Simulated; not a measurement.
# Ca4Si6Ag2, r2SCAN: a self-consistent calculation at fixed positions

Program: an electronic-structure code (development build), plane waves with its own PAW datasets. The cell is strained, with displaced atoms. It was generated, and needn't be a real material.

## Input

Lengths are in Å, energies in eV and positions fractional. Keys for the starting density, mixing and convergence are left out.

```yaml
crystal:
  lattice:
    - [-4.17058, 7.710641, -0.163806]
    - [4.162362, -0.103162, 4.244138]
    - [4.23091, 7.745499, -0.237633]
  atoms:
    - { symbol: Ca, position: [0.24636, 0.493811, 0.746844] }
    - { symbol: Ca, position: [0.768897, 0.526583, 0.231112] }
    - { symbol: Ca, position: [0.247704, 0.506198, 0.259164] }
    - { symbol: Ca, position: [0.754005, 0.503376, 0.73372] }
    - { symbol: Si, position: [0.828484, 0.996392, 0.320958] }
    - { symbol: Si, position: [0.158605, 0.994241, 0.674472] }
    - { symbol: Si, position: [0.684691, 0.018564, 0.157684] }
    - { symbol: Si, position: [0.336114, 0.991751, 0.840997] }
    - { symbol: Si, position: [0.152089, 0.994689, 0.169397] }
    - { symbol: Si, position: [0.840285, 0.006088, 0.856934] }
    - { symbol: Ag, position: [0.665342, 0.997536, 0.660949] }
    - { symbol: Ag, position: [0.323037, 0.992112, 0.332235] }
kpoints:
  mp_grid: { grid: [3, 4, 3], shift: [0.0, 0.0, 0.0] }
magnetization:
  spin_polarized: false
scf:
  occupations: { method: fermi_dirac }
  lower_state_search: "off"
hamiltonian:
  pseudopotentials: { kind: paw }
  xc: r2scan
basis:
  ecutwfc: 500
```

## Result

- Free energy: -26333.8855 eV per cell, -2194.4905 eV per atom (its zero depends on the PAW datasets)
- Energy extrapolated to zero smearing: -26333.8433 eV per cell
- Valence electrons: 102
- k-points at the start of the run: 19
- Spin: not polarised

Electrons near each atom are the smooth valence density's integral over a sphere (radii in Å: Ca 1.40, Si 1.40, Ag 1.40). The spheres may overlap, only waves up to 11 Å⁻¹ are summed, and the values aren't ionic charges.

| Atom | Electrons |
|---|---|
| Ca 1 | 8.39 |
| Ca 2 | 8.40 |
| Ca 3 | 8.34 |
| Ca 4 | 8.34 |
| Si 5 | 3.37 |
| Si 6 | 3.25 |
| Si 7 | 3.43 |
| Si 8 | 3.30 |
| Si 9 | 3.33 |
| Si 10 | 3.38 |
| Ag 11 | 18.20 |
| Ag 12 | 18.19 |

Long-wave Fourier components of the smooth valence density, as its integral over the cell times exp(-iG·r), in electrons:

| h k l | d, Å | Re | Im |
|---|---|---|---|
| 1 0 1 | 7.719 | -13.6 | -0.84 |
| 0 0 1 | 5.714 | -14.0 | -0.61 |
| 1 -1 0 | 5.606 | -13.5 | 0.13 |
| 1 0 0 | 5.548 | -11.0 | -0.28 |
| 0 1 1 | 5.486 | -10.9 | -1.34 |
| 0 1 0 | 4.276 | 15.2 | 2.33 |
| 1 -1 -1 | 4.200 | 26.3 | -0.64 |
| 1 0 2 | 4.006 | 28.2 | 2.54 |
| 2 -1 1 | 3.954 | 25.5 | 2.61 |
| 2 0 2 | 3.860 | 6.45 | -0.21 |
| 2 0 1 | 3.837 | 27.3 | 3.75 |
| 1 -1 1 | 3.829 | -12.6 | -0.78 |
| 1 1 2 | 3.829 | 24.6 | 3.11 |
| 0 1 2 | 3.701 | 6.59 | 0.26 |

This state isn't known to be the ground state.
